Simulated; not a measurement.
# K2S6CoNa, a composed functional: a self-consistent calculation at fixed positions

Program: an electronic-structure code (development build), plane waves with its own PAW datasets. The cell is a known structure type with other elements put in, at an estimated volume. It was generated, and needn't be a real material.

## Input

Lengths are in Å, energies in eV and positions fractional. Keys for the starting density, mixing and convergence are left out.

```yaml
crystal:
  lattice:
    - [0.0, 4.60614653, 4.60614653]
    - [4.60614653, 0.0, 4.60614653]
    - [4.60614653, 4.60614653, 0.0]
  atoms:
    - { symbol: K, position: [0.25, 0.25, 0.25] }
    - { symbol: K, position: [0.75, 0.75, 0.75] }
    - { symbol: S, position: [0.762, 0.238, 0.238] }
    - { symbol: S, position: [0.238, 0.762, 0.238] }
    - { symbol: S, position: [0.238, 0.762, 0.762] }
    - { symbol: S, position: [0.762, 0.238, 0.762] }
    - { symbol: S, position: [0.238, 0.238, 0.762] }
    - { symbol: S, position: [0.762, 0.762, 0.238] }
    - { symbol: Co, position: [0.0, 0.0, 0.0] }
    - { symbol: Na, position: [0.5, 0.5, 0.5] }
kpoints:
  mp_grid: { grid: [4, 4, 4], shift: [0.0, 0.0, 0.0] }
magnetization:
  spin_polarized: false
scf:
  occupations: { method: fermi_dirac }
  lower_state_search: "off"
hamiltonian:
  pseudopotentials: { kind: paw }
  xc: { exchange: rpw86, correlation: vwn5 }
basis:
  ecutwfc: 420
```

## Result

- Free energy: -15442.2947 eV per cell, -1544.2295 eV per atom (its zero depends on the PAW datasets)
- Energy extrapolated to zero smearing: -15442.0727 eV per cell
- Valence electrons: 80
- k-points at the start of the run: 8
- Spin: not polarised

Electrons near each atom are the smooth valence density's integral over a sphere (radii in Å: K 1.40, S 1.32, Co 1.39, Na 1.40). The spheres may overlap, only waves up to 11 Å⁻¹ are summed, and the values aren't ionic charges.

| Atom | Electrons |
|---|---|
| K 1 | 7.86 |
| K 2 | 7.86 |
| S 3 | 5.26 |
| S 4 | 5.26 |
| S 5 | 5.26 |
| S 6 | 5.26 |
| S 7 | 5.26 |
| S 8 | 5.26 |
| Co 9 | 17.60 |
| Na 10 | 8.90 |

Long-wave Fourier components of the smooth valence density, as its integral over the cell times exp(-iG·r), in electrons:

| h k l | d, Å | Re | Im |
|---|---|---|---|
| 0 0 1 | 5.319 | 9.31 | 0.00 |
| 0 1 0 | 5.319 | 9.31 | 0.00 |
| 1 0 0 | 5.319 | 9.31 | 0.00 |
| 1 1 1 | 5.319 | 9.31 | 0.00 |
| 0 1 1 | 4.606 | 17.4 | 0.00 |
| 1 0 1 | 4.606 | 17.4 | 0.00 |
| 1 1 0 | 4.606 | 17.4 | 0.00 |
| 0 1 -1 | 3.257 | 24.8 | 0.00 |
| 1 0 -1 | 3.257 | 24.8 | 0.00 |
| 1 1 2 | 3.257 | 24.8 | 0.00 |
| 1 2 1 | 3.257 | 24.8 | 0.00 |
| 1 -1 0 | 3.257 | 24.8 | 0.00 |
| 2 1 1 | 3.257 | 24.8 | 0.00 |
| 0 1 2 | 2.778 | 5.37 | 0.00 |

This state isn't known to be the ground state.
